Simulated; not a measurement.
# Tb4Ge4, r2SCAN: a self-consistent calculation at fixed positions

Program: an electronic-structure code (development build), plane waves with its own PAW datasets. The cell is strained, with displaced atoms. It was generated, and needn't be a real material.

## Input

Lengths are in Å, energies in eV and positions fractional. Keys for the starting density, mixing and convergence are left out.

```yaml
crystal:
  lattice:
    - [4.285647, -0.003858, 0.019635]
    - [2.147633, -5.342316, -0.014056]
    - [-0.035961, -0.035073, -7.827323]
  atoms:
    - { symbol: Tb, position: [0.139435, 0.713145, 0.383141] }
    - { symbol: Tb, position: [0.145852, 0.72321, 0.867493] }
    - { symbol: Tb, position: [0.867381, 0.295089, 0.119371] }
    - { symbol: Tb, position: [0.855627, 0.273563, 0.628053] }
    - { symbol: Ge, position: [0.431713, 0.164785, 0.363356] }
    - { symbol: Ge, position: [0.410226, 0.1207, 0.855971] }
    - { symbol: Ge, position: [0.578212, 0.862791, 0.128385] }
    - { symbol: Ge, position: [0.554444, 0.836441, 0.638016] }
kpoints:
  mp_grid: { grid: [5, 4, 3], shift: [0.5, 0.5, 0.0] }
magnetization:
  spin_polarized: false
scf:
  occupations: { method: fermi_dirac }
  lower_state_search: standard
hamiltonian:
  pseudopotentials: { kind: paw }
  xc: r2scan
basis:
  ecutwfc: 500
```

## Result

- Free energy: -57023.3210 eV per cell, -7127.9151 eV per atom (its zero depends on the PAW datasets)
- Energy extrapolated to zero smearing: -57023.0614 eV per cell
- Valence electrons: 132
- k-points at the start of the run: 30
- Spin: not polarised

Electrons near each atom are the smooth valence density's integral over a sphere (radii in Å: Tb 1.40, Ge 1.40). The spheres may overlap, only waves up to 11 Å⁻¹ are summed, and the values aren't ionic charges.

| Atom | Electrons |
|---|---|
| Tb 1 | 16.82 |
| Tb 2 | 16.90 |
| Tb 3 | 16.83 |
| Tb 4 | 16.87 |
| Ge 5 | 13.16 |
| Ge 6 | 13.32 |
| Ge 7 | 13.19 |
| Ge 8 | 13.29 |

Long-wave Fourier components of the smooth valence density, as its integral over the cell times exp(-iG·r), in electrons:

| h k l | d, Å | Re | Im |
|---|---|---|---|
| 0 0 1 | 7.827 | -0.43 | 2.81 |
| 0 1 0 | 5.340 | 16.5 | 0.99 |
| 0 1 1 | 4.430 | -0.75 | 3.13 |
| 0 1 -1 | 4.393 | 4.85 | -2.76 |
| 1 1 0 | 3.980 | -4.44 | -3.24 |
| 1 0 0 | 3.975 | -4.59 | -2.09 |
| 0 0 2 | 3.913 | -6.06 | -0.36 |
| 1 0 -1 | 3.561 | -1.38 | 1.49 |
| 1 1 -1 | 3.555 | -7.87 | -6.34 |
| 1 1 1 | 3.540 | 1.18 | -1.48 |
| 1 0 1 | 3.527 | 2.90 | 0.44 |
| 0 1 2 | 3.170 | -19.2 | 1.80 |
| 0 1 -2 | 3.143 | 11.6 | 0.01 |
| 1 0 -2 | 2.805 | -44.7 | 0.90 |

This state isn't known to be the ground state.
